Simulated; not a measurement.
# Mg2V4O8, PBE +U: a self-consistent calculation at fixed positions

Program: an electronic-structure code (development build), plane waves with its own PAW datasets. The cell is a known structure type with other elements put in, at an estimated volume. It was generated, and needn't be a real material.

## Input

Lengths are in Å, energies in eV and positions fractional. Keys for the starting density, mixing and convergence are left out.

```yaml
crystal:
  lattice:
    - [0.0, 4.18511059, 4.18511059]
    - [4.18511059, 0.0, 4.18511059]
    - [4.18511059, 4.18511059, 0.0]
  atoms:
    - { symbol: Mg, position: [0.125, 0.125, 0.125] }
    - { symbol: Mg, position: [0.875, 0.875, 0.875] }
    - { symbol: V, position: [0.5, 0.5, 0.5] }
    - { symbol: V, position: [0.0, 0.5, 0.5] }
    - { symbol: V, position: [0.5, 0.5, 0.0] }
    - { symbol: V, position: [0.5, 0.0, 0.5] }
    - { symbol: O, position: [0.2617, 0.2617, 0.2617] }
    - { symbol: O, position: [0.2851, 0.7383, 0.7383] }
    - { symbol: O, position: [0.2617, 0.2617, 0.7149] }
    - { symbol: O, position: [0.7383, 0.2851, 0.7383] }
    - { symbol: O, position: [0.7149, 0.2617, 0.2617] }
    - { symbol: O, position: [0.7383, 0.7383, 0.7383] }
    - { symbol: O, position: [0.2617, 0.7149, 0.2617] }
    - { symbol: O, position: [0.7383, 0.7383, 0.2851] }
kpoints:
  mp_grid: { grid: [4, 4, 4], shift: [0.0, 0.0, 0.0] }
magnetization:
  spin_polarized: true
scf:
  occupations: { method: fermi_dirac }
hamiltonian:
  pseudopotentials: { kind: paw }
  xc: pbe
  hubbard:
    projectors: all-electron-ortho-atomic
    sites: [{ species: V, l: d, u_eff: 3.9 }]
basis:
  ecutwfc: 420
```

## Result

- Free energy: -20040.4366 eV per cell, -1431.4598 eV per atom (its zero depends on the PAW datasets)
- Energy extrapolated to zero smearing: -20040.4366 eV per cell
- Valence electrons: 120
- k-points at the start of the run: 36 (the crystal's symmetry wasn't imposed)
- Spin: collinear
- Total spin moment of the cell: about 0.0 μB

Electrons near each atom are the smooth valence density's integral over a sphere (radii in Å: Mg 1.40, V 1.40, O 0.95). The spheres may overlap, only waves up to 11 Å⁻¹ are summed, and the values aren't ionic charges. The spin moments are the program's own, from other spheres that don't overlap.

| Atom | Electrons | Spin moment, μB |
|---|---|---|
| Mg 1 | 9.74 | 0.00 |
| Mg 2 | 9.74 | 0.00 |
| V 3 | 12.94 | 1.51 |
| V 4 | 12.94 | -1.51 |
| V 5 | 12.94 | 1.52 |
| V 6 | 12.94 | -1.52 |
| O 7 | 5.83 | 0.01 |
| O 8 | 5.83 | -0.01 |
| O 9 | 5.83 | -0.01 |
| O 10 | 5.83 | 0.01 |
| O 11 | 5.83 | -0.01 |
| O 12 | 5.83 | 0.01 |
| O 13 | 5.83 | 0.01 |
| O 14 | 5.83 | -0.01 |

Long-wave Fourier components of the smooth valence density, as its integral over the cell times exp(-iG·r), in electrons:

| h k l | d, Å | Re | Im |
|---|---|---|---|
| 0 0 1 | 4.832 | -14.0 | 0.00 |
| 0 1 0 | 4.832 | -14.0 | 0.00 |
| 1 0 0 | 4.832 | -14.0 | 0.00 |
| 1 1 1 | 4.832 | 14.0 | 0.00 |
| 0 1 1 | 4.185 | 0.03 | 0.00 |
| 0 1 -1 | 2.959 | 14.9 | 0.00 |
| 1 0 -1 | 2.959 | 14.9 | 0.00 |
| 1 1 2 | 2.959 | -15.0 | 0.00 |
| 1 2 1 | 2.959 | -14.9 | 0.00 |
| 1 -1 0 | 2.959 | 15.0 | 0.00 |
| 2 1 1 | 2.959 | -15.0 | 0.00 |
| 0 1 2 | 2.524 | -22.5 | 0.00 |
| 0 2 1 | 2.524 | -22.6 | 0.00 |
| 1 0 2 | 2.524 | -22.7 | 0.00 |

This state isn't known to be the ground state.
